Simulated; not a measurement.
# Mo4N2, PBEsol with spin-orbit coupling: a self-consistent calculation at fixed positions

Program: an electronic-structure code (development build), plane waves with its own PAW datasets. The cell is strained, with displaced atoms. It was generated, and needn't be a real material.

## Input

Lengths are in Å, energies in eV and positions fractional. Keys for the starting density, mixing and convergence are left out.

```yaml
crystal:
  lattice:
    - [-0.001119, 4.251474, -0.054568]
    - [4.209956, -0.001119, 0.012558]
    - [2.092458, 2.177146, -4.097075]
  atoms:
    - { symbol: Mo, position: [0.250876, 0.289576, 0.44227], spin: 2, spin_axis: [0.41112, 0.42776, -0.80498] }
    - { symbol: Mo, position: [0.999768, 0.513562, 0.978991], spin: 2, spin_axis: [0.41112, 0.42776, -0.80498] }
    - { symbol: Mo, position: [0.499853, 0.00548, 0.987487], spin: 2, spin_axis: [0.41112, 0.42776, -0.80498] }
    - { symbol: Mo, position: [0.73545, 0.693497, 0.501522], spin: 2, spin_axis: [0.41112, 0.42776, -0.80498] }
    - { symbol: "N", position: [0.963725, 0.96967, 0.055946] }
    - { symbol: "N", position: [0.693192, 0.239868, 0.568463] }
kpoints:
  mp_grid: { grid: [5, 5, 5], shift: [0.5, 0.0, 0.0] }
magnetization:
  noncollinear: true
  spin_orbit: true
scf:
  occupations: { method: fermi_dirac }
hamiltonian:
  pseudopotentials: { kind: paw_fr }
  xc: pbesol
basis:
  ecutwfc: 420
```

## Result

- Free energy: -20350.7263 eV per cell, -3391.7877 eV per atom (its zero depends on the PAW datasets)
- Energy extrapolated to zero smearing: -20350.6523 eV per cell
- Valence electrons: 66
- k-points at the start of the run: 125
- Spin: spinor wavefunctions, with every site's spin moment under 0.01 μB

Electrons near each atom are the smooth valence density's integral over a sphere (radii in Å: Mo 1.40, N 1.02). The spheres may overlap, only waves up to 11 Å⁻¹ are summed, and the values aren't ionic charges.

| Atom | Electrons |
|---|---|
| Mo 1 | 12.85 |
| Mo 2 | 12.89 |
| Mo 3 | 13.60 |
| Mo 4 | 13.71 |
| N 5 | 5.23 |
| N 6 | 5.55 |

Long-wave Fourier components of the smooth valence density, as its integral over the cell times exp(-iG·r), in electrons:

| h k l | d, Å | Re | Im |
|---|---|---|---|
| 0 0 1 | 4.075 | 0.66 | -1.08 |
| 1 0 1 | 3.809 | 0.81 | -4.31 |
| 0 1 0 | 3.749 | -1.71 | -2.82 |
| 0 1 1 | 3.731 | 7.21 | 3.34 |
| 1 0 0 | 3.730 | 1.39 | 4.30 |
| 1 -1 0 | 2.992 | -0.32 | -1.97 |
| 1 1 1 | 2.990 | -0.77 | 3.68 |
| 1 -1 1 | 2.438 | -17.1 | -5.04 |
| 1 1 2 | 2.427 | -17.3 | -9.03 |
| 1 1 0 | 2.395 | -17.6 | 1.87 |
| 1 -1 -1 | 2.386 | -18.4 | 5.59 |
| 1 0 2 | 2.316 | 6.63 | 2.94 |
| 0 1 -1 | 2.289 | 6.12 | 3.35 |
| 0 1 2 | 2.276 | 0.91 | -2.89 |

This state isn't known to be the ground state.
